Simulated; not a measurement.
# Si2Cu2Lu2, PBE: a self-consistent calculation at fixed positions

Program: an electronic-structure code (development build), plane waves with its own PAW datasets. The cell is strained, with displaced atoms. It was generated, and needn't be a real material.

## Input

Lengths are in Å, energies in eV and positions fractional. Keys for the starting density, mixing and convergence are left out.

```yaml
crystal:
  lattice:
    - [2.104389, 3.630226, -0.17055]
    - [-2.174274, 3.670574, -0.084727]
    - [-0.146293, -0.251231, 6.976163]
  atoms:
    - { symbol: Si, position: [0.343385, 0.263994, 0.766768] }
    - { symbol: Si, position: [0.667127, 0.651149, 0.247043] }
    - { symbol: Cu, position: [0.343724, 0.327188, 0.285582] }
    - { symbol: Cu, position: [0.69122, 0.625487, 0.778847] }
    - { symbol: Lu, position: [0.010307, 0.045983, 0.050604] }
    - { symbol: Lu, position: [0.002932, 0.997683, 0.532033] }
kpoints:
  mp_grid: { grid: [5, 5, 3], shift: [0.0, 0.5, 0.5] }
magnetization:
  spin_polarized: false
scf:
  occupations: { method: fermi_dirac }
  lower_state_search: "off"
hamiltonian:
  pseudopotentials: { kind: paw }
  xc: pbe
basis:
  ecutwfc: 420
```

## Result

- Free energy: -43989.6509 eV per cell, -7331.6085 eV per atom (its zero depends on the PAW datasets)
- Energy extrapolated to zero smearing: -43989.6203 eV per cell
- Valence electrons: 96
- k-points at the start of the run: 38
- Spin: not polarised

Electrons near each atom are the smooth valence density's integral over a sphere (radii in Å: Si 1.40, Cu 1.40, Lu 1.40). The spheres may overlap, only waves up to 11 Å⁻¹ are summed, and the values aren't ionic charges.

| Atom | Electrons |
|---|---|
| Si 1 | 3.45 |
| Si 2 | 3.53 |
| Cu 3 | 18.73 |
| Cu 4 | 18.68 |
| Lu 5 | 22.99 |
| Lu 6 | 22.87 |

Long-wave Fourier components of the smooth valence density, as the integral over the cell of the density times exp(-iG·r), in electrons:

| h k l | d, Å | Re | Im |
|---|---|---|---|
| 0 0 1 | 6.959 | -1.02 | -2.44 |
| 0 1 0 | 3.722 | 17.8 | -8.36 |
| 1 0 0 | 3.654 | 21.7 | 0.06 |
| 1 1 0 | 3.643 | 20.8 | -7.78 |
| 0 0 2 | 3.479 | 0.48 | -5.96 |
| 1 0 -1 | 3.335 | 24.4 | 3.78 |
| 1 1 -1 | 3.326 | -23.8 | -10.1 |
| 0 1 1 | 3.282 | -24.4 | -5.04 |
| 0 1 -1 | 3.282 | 21.1 | 4.36 |
| 1 0 1 | 3.143 | -23.6 | 5.15 |
| 1 1 1 | 3.136 | 21.1 | -12.2 |
| 1 0 -2 | 2.615 | 39.3 | 17.7 |
| 1 1 -2 | 2.611 | 42.2 | 16.4 |
| 0 1 2 | 2.542 | 40.2 | -22.2 |

This state isn't known to be the ground state.
